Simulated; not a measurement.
# Ni4O6, r2SCAN +U: a self-consistent calculation at fixed positions

Program: an electronic-structure code (development build), plane waves with its own PAW datasets. The cell is a known structure type with other elements put in, at an estimated volume. It was generated, and needn't be a real material.

## Input

Lengths are in Å, energies in eV and positions fractional. Keys for the starting density, mixing and convergence are left out.

```yaml
crystal:
  lattice:
    - [5.231072, 0.0, 0.0]
    - [0.0, 2.763868, -4.030939]
    - [-2.283224, 1.557516, 4.030939]
  atoms:
    - { symbol: Ni, position: [0.3, 0.1, 0.2], spin: 2.0 }
    - { symbol: Ni, position: [0.2, 0.4, 0.8], spin: -2.0 }
    - { symbol: Ni, position: [0.7, 0.9, 0.8], spin: 2.0 }
    - { symbol: Ni, position: [0.8, 0.6, 0.2], spin: -2.0 }
    - { symbol: O, position: [0.75, 0.8, 0.05], spin: 0.0 }
    - { symbol: O, position: [0.75, 0.7, 0.5], spin: 0.0 }
    - { symbol: O, position: [0.75, 0.25, 0.95], spin: 0.0 }
    - { symbol: O, position: [0.25, 0.2, 0.95], spin: 0.0 }
    - { symbol: O, position: [0.25, 0.3, 0.5], spin: 0.0 }
    - { symbol: O, position: [0.25, 0.75, 0.05], spin: 0.0 }
kpoints:
  mp_grid: { grid: [4, 5, 5], shift: [0.0, 0.0, 0.5] }
magnetization:
  spin_polarized: true
scf:
  occupations: { method: fermi_dirac }
hamiltonian:
  pseudopotentials: { kind: paw }
  xc: r2scan
  hubbard:
    projectors: all-electron-ortho-atomic
    sites: [{ species: Ni, l: d, u_eff: 5.21 }]
basis:
  ecutwfc: 500
```

## Result

- Free energy: -26747.2668 eV per cell, -2674.7267 eV per atom (its zero depends on the PAW datasets)
- Energy extrapolated to zero smearing: -26747.2506 eV per cell
- Valence electrons: 108
- k-points at the start of the run: 51 (the crystal's symmetry wasn't imposed)
- Spin: collinear
- Total spin moment of the cell: about 0.0 μB

Electrons near each atom are the smooth valence density's integral over a sphere (radii in Å: Ni 1.38, O 0.95). The spheres may overlap, only waves up to 11 Å⁻¹ are summed, and the values aren't ionic charges. The spin moments are the program's own, from other spheres that don't overlap.

| Atom | Electrons | Spin moment, μB |
|---|---|---|
| Ni 1 | 22.85 | 0.61 |
| Ni 2 | 22.85 | 0.61 |
| Ni 3 | 22.85 | -0.61 |
| Ni 4 | 22.85 | -0.62 |
| O 5 | 6.55 | -0.14 |
| O 6 | 6.55 | -0.13 |
| O 7 | 6.55 | -0.14 |
| O 8 | 6.55 | 0.14 |
| O 9 | 6.55 | 0.13 |
| O 10 | 6.55 | 0.14 |

Long-wave Fourier components of the smooth valence density, as the integral over the cell of the density times exp(-iG·r), in electrons:

| h k l | d, Å | Re | Im |
|---|---|---|---|
| 0 0 1 | 3.564 | 26.7 | 0.00 |
| 1 -1 0 | 3.564 | 26.7 | 0.00 |
| 1 1 -1 | 3.564 | 26.7 | 0.00 |
| 1 1 0 | 2.604 | -47.6 | 0.00 |
| 1 -1 1 | 2.604 | -47.6 | 0.00 |
| 2 0 -1 | 2.604 | -47.6 | 0.00 |
| 1 -1 -1 | 2.444 | 40.0 | 0.00 |
| 1 1 -2 | 2.444 | 40.0 | 0.00 |
| 0 2 -1 | 2.444 | 40.0 | 0.00 |
| 2 0 0 | 2.202 | -56.5 | 0.00 |
| 0 1 1 | 2.137 | 8.10 | 0.00 |
| 0 1 -2 | 2.137 | -8.10 | 0.00 |
| 1 2 -1 | 2.137 | -8.10 | 0.00 |
| 2 -1 -1 | 2.137 | -8.10 | 0.00 |

This state isn't known to be the ground state.
